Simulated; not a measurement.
# La4Pd4Pb2, a composed functional: a self-consistent calculation at fixed positions

Program: an electronic-structure code (development build), plane waves with its own PAW datasets. The cell is a known structure type with other elements put in, at an estimated volume. It was generated, and needn't be a real material.

## Input

Lengths are in Å, energies in eV and positions fractional. Keys for the starting density, mixing and convergence are left out.

```yaml
crystal:
  lattice:
    - [7.92485243, 0.0, 0.0]
    - [0.0, 7.92485243, 0.0]
    - [0.0, 0.0, 3.71371177]
  atoms:
    - { symbol: La, position: [0.1692, 0.6692, 0.5] }
    - { symbol: La, position: [0.3308, 0.1692, 0.5] }
    - { symbol: La, position: [0.8308, 0.3308, 0.5] }
    - { symbol: La, position: [0.6692, 0.8308, 0.5] }
    - { symbol: Pd, position: [0.3711, 0.8711, 0.0] }
    - { symbol: Pd, position: [0.1289, 0.3711, 0.0] }
    - { symbol: Pd, position: [0.6289, 0.1289, 0.0] }
    - { symbol: Pd, position: [0.8711, 0.6289, 0.0] }
    - { symbol: Pb, position: [0.0, 0.0, 0.0] }
    - { symbol: Pb, position: [0.5, 0.5, 0.0] }
kpoints:
  mp_grid: { grid: [3, 3, 5], shift: [0.0, 0.0, 0.5] }
magnetization:
  spin_polarized: false
scf:
  occupations: { method: fermi_dirac, width: 0.0113 }
  lower_state_search: "off"
hamiltonian:
  pseudopotentials: { kind: paw }
  xc: { exchange: pbe, correlation: lda }
basis:
  ecutwfc: 420
```

## Result

- Free energy: -77372.1308 eV per cell, -7737.2131 eV per atom (its zero depends on the PAW datasets)
- Energy extrapolated to zero smearing: -77372.1288 eV per cell
- Valence electrons: 144
- k-points at the start of the run: 9
- Spin: not polarised

Electrons near each atom are the smooth valence density's integral over a sphere (radii in Å: La 1.40, Pd 1.40, Pb 1.40). The spheres may overlap, only waves up to 11 Å⁻¹ are summed, and the values aren't ionic charges.

| Atom | Electrons |
|---|---|
| La 1 | 8.36 |
| La 2 | 8.36 |
| La 3 | 8.36 |
| La 4 | 8.36 |
| Pd 5 | 17.48 |
| Pd 6 | 17.48 |
| Pd 7 | 17.48 |
| Pd 8 | 17.48 |
| Pb 9 | 12.18 |
| Pb 10 | 12.18 |

Long-wave Fourier components of the smooth valence density, as its integral over the cell times exp(-iG·r), in electrons:

| h k l | d, Å | Re | Im |
|---|---|---|---|
| 1 1 0 | 5.604 | -14.7 | 0.00 |
| 1 -1 0 | 5.604 | -14.7 | 0.00 |
| 0 2 0 | 3.962 | 3.92 | 0.00 |
| 2 0 0 | 3.962 | 3.92 | 0.00 |
| 0 0 1 | 3.714 | 50.4 | 0.00 |
| 1 2 0 | 3.544 | 22.7 | 0.00 |
| 1 -2 0 | 3.544 | -22.7 | 0.00 |
| 2 1 0 | 3.544 | -22.7 | 0.00 |
| 2 -1 0 | 3.544 | 22.7 | 0.00 |
| 1 1 1 | 3.096 | -3.28 | 0.00 |
| 1 1 -1 | 3.096 | -3.28 | 0.00 |
| 1 -1 1 | 3.096 | -3.28 | 0.00 |
| 1 -1 -1 | 3.096 | -3.28 | 0.00 |
| 2 2 0 | 2.802 | 18.0 | 0.00 |

This state isn't known to be the ground state.
